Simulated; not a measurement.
# NdGa3, a composed functional: a self-consistent calculation at fixed positions

Program: an electronic-structure code (development build), plane waves with its own PAW datasets. The cell is a known structure type with other elements put in, at an estimated volume. It was generated, and needn't be a real material.

## Input

Lengths are in Å, energies in eV and positions fractional. Keys for the starting density, mixing and convergence are left out.

```yaml
crystal:
  lattice:
    - [4.26697302, 0.0, 0.0]
    - [0.0, 4.26697302, 0.0]
    - [0.0, 0.0, 4.26697302]
  atoms:
    - { symbol: Nd, position: [0.0, 0.0, 0.0] }
    - { symbol: Ga, position: [0.0, 0.5, 0.5] }
    - { symbol: Ga, position: [0.5, 0.0, 0.5] }
    - { symbol: Ga, position: [0.5, 0.5, 0.0] }
kpoints:
  mp_grid: { grid: [4, 4, 4], shift: [0.0, 0.0, 0.0] }
magnetization:
  spin_polarized: false
scf:
  occupations: { method: fermi_dirac }
  lower_state_search: "off"
hamiltonian:
  pseudopotentials: { kind: paw }
  xc: { exchange: { rpbe: 0.14, rpw86: 0.86 }, correlation: lyp }
basis:
  ecutwfc: 420
```

## Result

- Free energy: -18807.4160 eV per cell, -4701.8540 eV per atom (its zero depends on the PAW datasets)
- Energy extrapolated to zero smearing: -18807.2154 eV per cell
- Valence electrons: 53
- k-points at the start of the run: 10
- Spin: not polarised

Electrons near each atom are the smooth valence density's integral over a sphere (radii in Å: Nd 1.40, Ga 1.40). The spheres may overlap, only waves up to 11 Å⁻¹ are summed, and the values aren't ionic charges.

| Atom | Electrons |
|---|---|
| Nd 1 | 11.61 |
| Ga 2 | 11.99 |
| Ga 3 | 11.99 |
| Ga 4 | 11.99 |

Long-wave Fourier components of the smooth valence density, as its integral over the cell times exp(-iG·r), in electrons:

| h k l | d, Å | Re | Im |
|---|---|---|---|
| 0 0 1 | 4.267 | -1.32 | 0.00 |
| 0 1 0 | 4.267 | -1.32 | 0.00 |
| 1 0 0 | 4.267 | -1.32 | 0.00 |
| 0 1 1 | 3.017 | -2.64 | 0.00 |
| 0 1 -1 | 3.017 | -2.64 | 0.00 |
| 1 0 1 | 3.017 | -2.64 | 0.00 |
| 1 0 -1 | 3.017 | -2.64 | 0.00 |
| 1 1 0 | 3.017 | -2.64 | 0.00 |
| 1 -1 0 | 3.017 | -2.64 | 0.00 |
| 1 1 1 | 2.463 | 29.0 | 0.00 |
| 1 1 -1 | 2.463 | 29.0 | 0.00 |
| 1 -1 1 | 2.463 | 29.0 | 0.00 |
| 1 -1 -1 | 2.463 | 29.0 | 0.00 |
| 0 0 2 | 2.134 | 25.5 | 0.00 |

This state isn't known to be the ground state.
